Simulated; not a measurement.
# Ni2Co2O6, a composed functional +U: a self-consistent calculation at fixed positions

Program: an electronic-structure code (development build), plane waves with its own PAW datasets. The cell is a known structure type with other elements put in, at an estimated volume. It was generated, and needn't be a real material.

## Input

Lengths are in Å, energies in eV and positions fractional. Keys for the starting density, mixing and convergence are left out.

```yaml
crystal:
  lattice:
    - [2.423682, 4.197935, 0.0]
    - [-2.423682, 4.197935, 0.0]
    - [0.0, -2.798623, 4.428691]
  atoms:
    - { symbol: Ni, position: [0.3506, 0.3506, 0.0518], spin: 2.0 }
    - { symbol: Ni, position: [0.6494, 0.6494, 0.9482], spin: -2.0 }
    - { symbol: Co, position: [0.1445, 0.1445, 0.4335], spin: 3.0 }
    - { symbol: Co, position: [0.8555, 0.8555, 0.5665], spin: -3.0 }
    - { symbol: O, position: [0.5606, 0.9482, 0.7365] }
    - { symbol: O, position: [0.2277, 0.5606, 0.7365] }
    - { symbol: O, position: [0.9482, 0.2277, 0.7365] }
    - { symbol: O, position: [0.4394, 0.0518, 0.2635] }
    - { symbol: O, position: [0.7723, 0.4394, 0.2635] }
    - { symbol: O, position: [0.0518, 0.7723, 0.2635] }
kpoints:
  mp_grid: { grid: [5, 5, 4], shift: [0.0, 0.0, 0.0] }
magnetization:
  spin_polarized: true
scf:
  occupations: { method: fermi_dirac }
hamiltonian:
  pseudopotentials: { kind: paw }
  xc: { exchange: r2scan, correlation: pbe }
  hubbard:
    projectors: all-electron-ortho-atomic
    sites:
      - { species: Co, l: d, u_eff: 1.66 }
      - { species: Ni, l: d, u_eff: 6.07 }
basis:
  ecutwfc: 500
```

## Result

- Free energy: -25354.7476 eV per cell, -2535.4748 eV per atom (its zero depends on the PAW datasets)
- Energy extrapolated to zero smearing: -25354.7461 eV per cell
- Valence electrons: 106
- k-points at the start of the run: 51
- Spin: collinear
- Total spin moment of the cell: about 0.0 μB

Electrons near each atom are the smooth valence density's integral over a sphere (radii in Å: Ni 1.38, Co 1.39, O 0.95). The spheres may overlap, only waves up to 11 Å⁻¹ are summed, and the values aren't ionic charges. The spin moments are the program's own, from other spheres that don't overlap.

| Atom | Electrons | Spin moment, μB |
|---|---|---|
| Ni 1 | 17.94 | 1.72 |
| Ni 2 | 17.94 | -1.72 |
| Co 3 | 18.13 | 0.84 |
| Co 4 | 18.13 | -0.84 |
| O 5 | 5.79 | -0.02 |
| O 6 | 5.79 | -0.02 |
| O 7 | 5.79 | -0.02 |
| O 8 | 5.79 | 0.02 |
| O 9 | 5.79 | 0.02 |
| O 10 | 5.79 | 0.02 |

Long-wave Fourier components of the smooth valence density, as its integral over the cell times exp(-iG·r), in electrons:

| h k l | d, Å | Re | Im |
|---|---|---|---|
| 0 0 1 | 4.429 | 0.28 | 0.00 |
| 0 1 0 | 4.003 | 0.98 | 0.00 |
| 1 1 -1 | 4.003 | 0.98 | 0.00 |
| 1 0 0 | 4.003 | 0.98 | 0.00 |
| 0 1 -1 | 3.549 | -18.1 | 0.00 |
| 1 0 -1 | 3.549 | -18.1 | 0.00 |
| 1 1 0 | 3.549 | -18.1 | 0.00 |
| 0 1 1 | 2.605 | -38.3 | 0.00 |
| 1 0 1 | 2.605 | -38.3 | 0.00 |
| 1 1 -2 | 2.605 | -38.3 | 0.00 |
| 1 2 -1 | 2.424 | 34.9 | 0.00 |
| 1 -1 0 | 2.424 | 34.9 | 0.00 |
| 2 1 -1 | 2.424 | 34.9 | 0.00 |
| 0 1 -2 | 2.245 | -3.93 | 0.00 |

This state isn't known to be the ground state.
